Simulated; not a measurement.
# In2Li2O4, r2SCAN: a self-consistent calculation at fixed positions

Program: an electronic-structure code (development build), plane waves with its own PAW datasets. The cell is disordered. It was generated, and needn't be a real material.

## Input

Lengths are in Å, energies in eV and positions fractional. Keys for the starting density, mixing and convergence are left out.

```yaml
crystal:
  lattice:
    - [4.662102, -0.630074, 0.136385]
    - [-0.972402, 5.127139, 0.244288]
    - [-0.165715, -0.154187, 3.839488]
  atoms:
    - { symbol: In, position: [0.800895, 0.201518, 0.729853] }
    - { symbol: In, position: [0.713019, 0.641686, 0.416534] }
    - { symbol: Li, position: [0.406479, 0.136148, 0.226263] }
    - { symbol: Li, position: [0.138217, 0.657515, 0.991573] }
    - { symbol: O, position: [0.223966, 0.419253, 0.45431] }
    - { symbol: O, position: [0.103308, 0.961002, 0.63443] }
    - { symbol: O, position: [0.313416, 0.764895, 0.494042] }
    - { symbol: O, position: [0.43891, 0.448068, 0.86329] }
kpoints:
  mp_grid: { grid: [4, 4, 5], shift: [0.5, 0.0, 0.0] }
magnetization:
  spin_polarized: false
scf:
  occupations: { method: fermi_dirac, width: 0.048 }
  lower_state_search: "off"
hamiltonian:
  pseudopotentials: { kind: paw }
  xc: r2scan
basis:
  ecutwfc: 500
```

## Result

- Free energy: -13899.4895 eV per cell, -1737.4362 eV per atom (its zero depends on the PAW datasets)
- Energy extrapolated to zero smearing: -13899.4816 eV per cell
- Valence electrons: 56
- k-points at the start of the run: 40
- Spin: not polarised

Electrons near each atom are the smooth valence density's integral over a sphere (radii in Å: In 1.40, Li 1.40, O 0.95). The spheres may overlap, only waves up to 11 Å⁻¹ are summed, and the values aren't ionic charges.

| Atom | Electrons |
|---|---|
| In 1 | 11.57 |
| In 2 | 11.64 |
| Li 3 | 3.23 |
| Li 4 | 3.28 |
| O 5 | 5.58 |
| O 6 | 5.61 |
| O 7 | 5.59 |
| O 8 | 5.57 |

Long-wave Fourier components of the smooth valence density, as the integral over the cell of the density times exp(-iG·r), in electrons:

| h k l | d, Å | Re | Im |
|---|---|---|---|
| 0 1 0 | 4.959 | -7.23 | 0.58 |
| 1 0 0 | 4.468 | -1.50 | 0.73 |
| 1 -1 0 | 4.004 | 3.61 | 1.54 |
| 0 0 1 | 3.846 | -16.2 | 8.39 |
| 0 1 1 | 3.059 | 9.15 | -2.21 |
| 0 1 -1 | 3.019 | -7.83 | -11.4 |
| 1 0 -1 | 2.920 | 0.48 | -3.97 |
| 1 0 1 | 2.909 | -4.37 | 4.11 |
| 1 1 0 | 2.897 | 10.0 | -1.21 |
| 1 -1 -1 | 2.793 | 1.00 | 2.82 |
| 1 -1 1 | 2.754 | -6.74 | -4.71 |
| 1 -2 0 | 2.532 | -13.2 | -7.48 |
| 0 2 0 | 2.479 | -2.74 | -4.79 |
| 2 -1 0 | 2.329 | -2.55 | 1.69 |

This state isn't known to be the ground state.
